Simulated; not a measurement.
# As2Cs2H4O8, a composed functional: a self-consistent calculation at fixed positions

Program: an electronic-structure code (development build), plane waves with its own PAW datasets. The cell matches entry 1530078 of the Crystallography Open Database, at 1.030 times its volume per atom.

## Input

Lengths are in Å, energies in eV and positions fractional. Keys for the starting density, mixing and convergence are left out.

```yaml
crystal:
  lattice:
    - [0.0, 5.60630569, 3.97384723]
    - [5.8148443, 0.0, 3.97384723]
    - [5.8148443, 5.60630569, 0.0]
  atoms:
    - { symbol: As, position: [0.0, 0.0, 0.0] }
    - { symbol: As, position: [0.25, 0.25, 0.25] }
    - { symbol: Cs, position: [0.4877, 0.4877, 0.5123] }
    - { symbol: Cs, position: [0.7377, 0.7377, 0.7623] }
    - { symbol: H, position: [0.0863, 0.6463, 0.2731] }
    - { symbol: H, position: [0.6463, 0.0863, 0.9943] }
    - { symbol: H, position: [0.2557, 0.9769, 0.6037] }
    - { symbol: H, position: [0.9769, 0.2557, 0.1637] }
    - { symbol: O, position: [0.9779, 0.2729, 0.9659] }
    - { symbol: O, position: [0.2729, 0.9779, 0.7833] }
    - { symbol: O, position: [0.4667, 0.2841, 0.9771] }
    - { symbol: O, position: [0.2841, 0.4667, 0.2721] }
    - { symbol: O, position: [0.969, 0.7852, 0.2702] }
    - { symbol: O, position: [0.7852, 0.969, 0.9756] }
    - { symbol: O, position: [0.2744, 0.9798, 0.4648] }
    - { symbol: O, position: [0.9798, 0.2744, 0.281] }
kpoints:
  mp_grid: { grid: [3, 3, 3], shift: [0.0, 0.0, 0.0] }
magnetization:
  spin_polarized: false
scf:
  occupations: { method: fermi_dirac, width: 0.0369 }
  lower_state_search: "off"
hamiltonian:
  pseudopotentials: { kind: paw }
  xc: { exchange: rpw86, correlation: pbe }
basis:
  ecutwfc: 420
```

## Result

- Free energy: -25879.3992 eV per cell, -1617.4625 eV per atom (its zero depends on the PAW datasets)
- Energy extrapolated to zero smearing: -25879.3992 eV per cell
- Valence electrons: 100
- k-points at the start of the run: 8
- Spin: not polarised

Electrons near each atom are the smooth valence density's integral over a sphere (radii in Å: As 1.40, Cs 1.40, H 0.66, O 0.95). The spheres may overlap, only waves up to 11 Å⁻¹ are summed, and the values aren't ionic charges.

| Atom | Electrons |
|---|---|
| As 1 | 16.44 |
| As 2 | 16.44 |
| Cs 3 | 6.67 |
| Cs 4 | 6.67 |
| H 5 | 0.90 |
| H 6 | 0.90 |
| H 7 | 0.90 |
| H 8 | 0.90 |
| O 9 | 5.71 |
| O 10 | 5.71 |
| O 11 | 5.71 |
| O 12 | 5.71 |
| O 13 | 5.92 |
| O 14 | 5.92 |
| O 15 | 5.92 |
| O 16 | 5.92 |

Long-wave Fourier components of the smooth valence density, as its integral over the cell times exp(-iG·r), in electrons:

| h k l | d, Å | Re | Im |
|---|---|---|---|
| 0 0 1 | 5.663 | 17.3 | -16.4 |
| 0 1 0 | 5.663 | 16.4 | -17.3 |
| 1 0 0 | 5.663 | 16.4 | -17.3 |
| 1 1 1 | 5.663 | 17.3 | 16.4 |
| 1 1 2 | 4.036 | 33.6 | 0.00 |
| 1 -1 0 | 4.036 | 33.6 | 0.00 |
| 0 1 2 | 3.327 | 17.3 | 2.31 |
| 0 2 1 | 3.327 | 2.31 | 17.3 |
| 1 2 2 | 3.327 | 17.3 | -2.31 |
| 1 -1 -1 | 3.327 | 2.31 | 17.3 |
| 1 0 -1 | 3.281 | 27.6 | 19.4 |
| 1 2 1 | 3.281 | 27.6 | 19.4 |
| 1 0 2 | 3.248 | 1.29 | 17.3 |
| 1 -1 1 | 3.248 | 17.3 | -1.29 |

This state isn't known to be the ground state.
